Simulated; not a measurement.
# Cr4P4, PBE: a self-consistent calculation at fixed positions

Program: an electronic-structure code (development build), plane waves with its own PAW datasets. The cell is strained, with displaced atoms. It was generated, and needn't be a real material.

## Input

Lengths are in Å, energies in eV and positions fractional. Keys for the starting density, mixing and convergence are left out.

```yaml
crystal:
  lattice:
    - [6.02033, -0.000839, 0.042487]
    - [-0.000758, 5.598143, 0.206586]
    - [0.022388, 0.120502, 3.221028]
  atoms:
    - { symbol: Cr, position: [0.198283, 0.052062, 0.192311] }
    - { symbol: Cr, position: [0.851727, 0.006156, 0.720098] }
    - { symbol: Cr, position: [0.634813, 0.501398, 0.738559] }
    - { symbol: Cr, position: [0.309596, 0.464178, 0.19918] }
    - { symbol: P, position: [0.657679, 0.239931, 0.276284] }
    - { symbol: P, position: [0.394363, 0.79318, 0.754449] }
    - { symbol: P, position: [0.171434, 0.325722, 0.673079] }
    - { symbol: P, position: [0.899073, 0.689988, 0.356131] }
kpoints:
  mp_grid: { grid: [3, 3, 6], shift: [0.0, 0.0, 0.5] }
magnetization:
  spin_polarized: false
scf:
  occupations: { method: fermi_dirac }
  lower_state_search: "off"
hamiltonian:
  pseudopotentials: { kind: paw }
  xc: pbe
basis:
  ecutwfc: 420
```

## Result

- Free energy: -16532.0489 eV per cell, -2066.5061 eV per atom (its zero depends on the PAW datasets)
- Energy extrapolated to zero smearing: -16531.9077 eV per cell
- Valence electrons: 76
- k-points at the start of the run: 27
- Spin: not polarised

Electrons near each atom are the smooth valence density's integral over a sphere (radii in Å: Cr 1.40, P 1.39). The spheres may overlap, only waves up to 11 Å⁻¹ are summed, and the values aren't ionic charges.

| Atom | Electrons |
|---|---|
| Cr 1 | 13.90 |
| Cr 2 | 13.72 |
| Cr 3 | 14.29 |
| Cr 4 | 14.78 |
| P 5 | 5.12 |
| P 6 | 4.82 |
| P 7 | 6.09 |
| P 8 | 4.75 |

Long-wave Fourier components of the smooth valence density, as the integral over the cell of the density times exp(-iG·r), in electrons:

| h k l | d, Å | Re | Im |
|---|---|---|---|
| 1 0 0 | 6.020 | -1.65 | -4.39 |
| 0 1 0 | 5.587 | -2.25 | -7.10 |
| 1 -1 0 | 4.097 | 24.4 | 1.19 |
| 1 1 0 | 4.093 | 13.9 | 0.72 |
| 0 0 1 | 3.214 | 1.49 | 1.17 |
| 2 0 0 | 3.010 | -19.1 | 0.69 |
| 0 1 1 | 2.880 | -5.31 | -1.21 |
| 1 0 1 | 2.852 | -27.4 | -8.80 |
| 1 0 -1 | 2.819 | 24.1 | -6.82 |
| 0 2 0 | 2.793 | 28.2 | -1.46 |
| 0 1 -1 | 2.701 | 4.69 | -1.84 |
| 2 -1 0 | 2.651 | 3.04 | 0.74 |
| 2 1 0 | 2.649 | -5.84 | 12.1 |
| 1 1 1 | 2.610 | 2.46 | 7.16 |

This state isn't known to be the ground state. Spin polarisation was switched off, and a magnetic state may lie much lower.
